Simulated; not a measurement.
# Ba2WNiO6, a composed functional: a self-consistent calculation at fixed positions

Program: an electronic-structure code (development build), plane waves with its own PAW datasets. The cell is disordered. It was generated, and needn't be a real material.

## Input

Lengths are in Å, energies in eV and positions fractional. Keys for the starting density, mixing and convergence are left out.

```yaml
crystal:
  lattice:
    - [5.326546, -0.848018, 0.330584]
    - [-0.168861, 4.767846, -0.331655]
    - [-0.263228, 0.19021, 5.88425]
  atoms:
    - { symbol: Ba, position: [0.571041, 0.03294, 0.240796] }
    - { symbol: Ba, position: [0.121332, 0.849951, 0.678944] }
    - { symbol: W, position: [0.72424, 0.266304, 0.745863] }
    - { symbol: Ni, position: [0.899633, 0.609159, 0.147984] }
    - { symbol: O, position: [0.3299, 0.389442, 0.739654] }
    - { symbol: O, position: [0.011008, 0.244422, 0.422786] }
    - { symbol: O, position: [0.514459, 0.480617, 0.020522] }
    - { symbol: O, position: [0.543014, 0.758548, 0.846648] }
    - { symbol: O, position: [0.184197, 0.288279, 0.180091] }
    - { symbol: O, position: [0.34409, 0.529593, 0.369993] }
kpoints:
  mp_grid: { grid: [4, 4, 3], shift: [0.5, 0.5, 0.0] }
magnetization:
  spin_polarized: false
scf:
  occupations: { method: fermi_dirac }
  lower_state_search: "off"
hamiltonian:
  pseudopotentials: { kind: paw }
  xc: { exchange: { rpbe: 0.78, rpw86: 0.22 }, correlation: lda }
total_charge: -2
basis:
  ecutwfc: 420
```

## Result

- Free energy: -31870.8025 eV per cell, -3187.0802 eV per atom (its zero depends on the PAW datasets)
- Energy extrapolated to zero smearing: -31870.6243 eV per cell
- Valence electrons: 90
- k-points at the start of the run: 24
- Spin: not polarised

Electrons near each atom are the smooth valence density's integral over a sphere (radii in Å: Ba 1.40, W 1.40, Ni 1.38, O 0.95). The spheres may overlap, only waves up to 11 Å⁻¹ are summed, and the values aren't ionic charges.

| Atom | Electrons |
|---|---|
| Ba 1 | 7.67 |
| Ba 2 | 7.63 |
| W 3 | 12.33 |
| Ni 4 | 17.45 |
| O 5 | 5.58 |
| O 6 | 5.63 |
| O 7 | 5.59 |
| O 8 | 5.59 |
| O 9 | 5.51 |
| O 10 | 5.56 |

Long-wave Fourier components of the smooth valence density, as its integral over the cell times exp(-iG·r), in electrons:

| h k l | d, Å | Re | Im |
|---|---|---|---|
| 0 0 1 | 5.889 | 8.83 | -4.62 |
| 1 0 0 | 5.299 | 1.39 | 6.12 |
| 0 1 0 | 4.687 | -19.1 | -4.94 |
| 1 0 1 | 3.950 | -4.18 | -1.51 |
| 1 0 -1 | 3.929 | -3.20 | 20.8 |
| 1 -1 0 | 3.910 | -1.36 | -2.41 |
| 0 1 -1 | 3.729 | -14.7 | 0.64 |
| 0 1 1 | 3.609 | -4.27 | 16.0 |
| 1 -1 1 | 3.307 | 0.50 | -12.7 |
| 1 1 0 | 3.213 | -4.69 | 2.61 |
| 1 -1 -1 | 3.211 | 4.92 | -8.90 |
| 0 0 2 | 2.945 | -18.5 | -9.35 |
| 1 1 -1 | 2.845 | -10.2 | -22.4 |
| 1 1 1 | 2.797 | -9.86 | 20.5 |

This state isn't known to be the ground state.
